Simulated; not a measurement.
# Cs2N10Cr4, r2SCAN: a self-consistent calculation at fixed positions

Program: an electronic-structure code (development build), plane waves with its own PAW datasets. The cell is disordered. It was generated, and needn't be a real material.

## Input

Lengths are in Å, energies in eV and positions fractional. Keys for the starting density, mixing and convergence are left out.

```yaml
crystal:
  lattice:
    - [5.856275, 0.890292, 2.01572]
    - [1.346425, 8.289305, 0.221176]
    - [-4.984755, -0.045959, 4.854709]
  atoms:
    - { symbol: Cs, position: [0.352964, 0.972297, 0.405401] }
    - { symbol: Cs, position: [0.069803, 0.340973, 0.890496] }
    - { symbol: "N", position: [0.884133, 0.224299, 0.42045] }
    - { symbol: "N", position: [0.859218, 0.429465, 0.285442] }
    - { symbol: Cr, position: [0.077067, 0.767611, 0.927572] }
    - { symbol: Cr, position: [0.497214, 0.532436, 0.451924] }
    - { symbol: Cr, position: [0.649134, 0.15431, 0.896027] }
    - { symbol: Cr, position: [0.505356, 0.529955, 0.918938] }
    - { symbol: "N", position: [0.65396, 0.990776, 0.159895] }
    - { symbol: "N", position: [0.776711, 0.695698, 0.989185] }
    - { symbol: "N", position: [0.66642, 0.716745, 0.213512] }
    - { symbol: "N", position: [0.398762, 0.886159, 0.951023] }
    - { symbol: "N", position: [0.22453, 0.353769, 0.378075] }
    - { symbol: "N", position: [0.172017, 0.535548, 0.562668] }
    - { symbol: "N", position: [0.943957, 0.812256, 0.398852] }
    - { symbol: "N", position: [0.242978, 0.772275, 0.67984] }
kpoints:
  mp_grid: { grid: [4, 3, 3], shift: [0.0, 0.5, 0.5] }
magnetization:
  spin_polarized: false
scf:
  occupations: { method: fermi_dirac }
  lower_state_search: "off"
hamiltonian:
  pseudopotentials: { kind: paw }
  xc: r2scan
basis:
  ecutwfc: 500
```

## Result

- Free energy: -28701.1364 eV per cell, -1793.8210 eV per atom (its zero depends on the PAW datasets)
- Energy extrapolated to zero smearing: -28700.7603 eV per cell
- Valence electrons: 124
- k-points at the start of the run: 19
- Spin: not polarised

Electrons near each atom are the smooth valence density's integral over a sphere (radii in Å: Cs 1.40, N 1.02, Cr 1.40). The spheres may overlap, only waves up to 11 Å⁻¹ are summed, and the values aren't ionic charges.

| Atom | Electrons |
|---|---|
| Cs 1 | 6.69 |
| Cs 2 | 6.70 |
| N 3 | 4.22 |
| N 4 | 4.26 |
| Cr 5 | 12.68 |
| Cr 6 | 12.54 |
| Cr 7 | 12.62 |
| Cr 8 | 12.80 |
| N 9 | 4.26 |
| N 10 | 4.35 |
| N 11 | 4.27 |
| N 12 | 4.29 |
| N 13 | 4.31 |
| N 14 | 4.30 |
| N 15 | 4.20 |
| N 16 | 4.36 |

Long-wave Fourier components of the smooth valence density, as its integral over the cell times exp(-iG·r), in electrons:

| h k l | d, Å | Re | Im |
|---|---|---|---|
| 0 1 0 | 8.012 | -16.2 | 14.3 |
| 0 0 1 | 6.222 | 13.9 | 2.58 |
| 1 0 -1 | 5.399 | -12.3 | 13.4 |
| 1 0 0 | 5.367 | -12.9 | 1.03 |
| 1 1 0 | 5.194 | 16.9 | 6.61 |
| 1 1 -1 | 5.123 | 10.7 | -5.58 |
| 0 1 1 | 5.001 | 7.22 | 4.95 |
| 0 1 -1 | 4.831 | 9.35 | 8.01 |
| 1 -1 -1 | 4.027 | -12.1 | 2.54 |
| 0 2 0 | 4.006 | 0.56 | -2.04 |
| 1 -1 0 | 3.968 | -3.15 | 1.93 |
| 1 2 0 | 3.764 | -15.8 | 15.2 |
| 1 2 -1 | 3.700 | 14.0 | 7.58 |
| 0 2 1 | 3.424 | -6.27 | -13.3 |

This state isn't known to be the ground state.
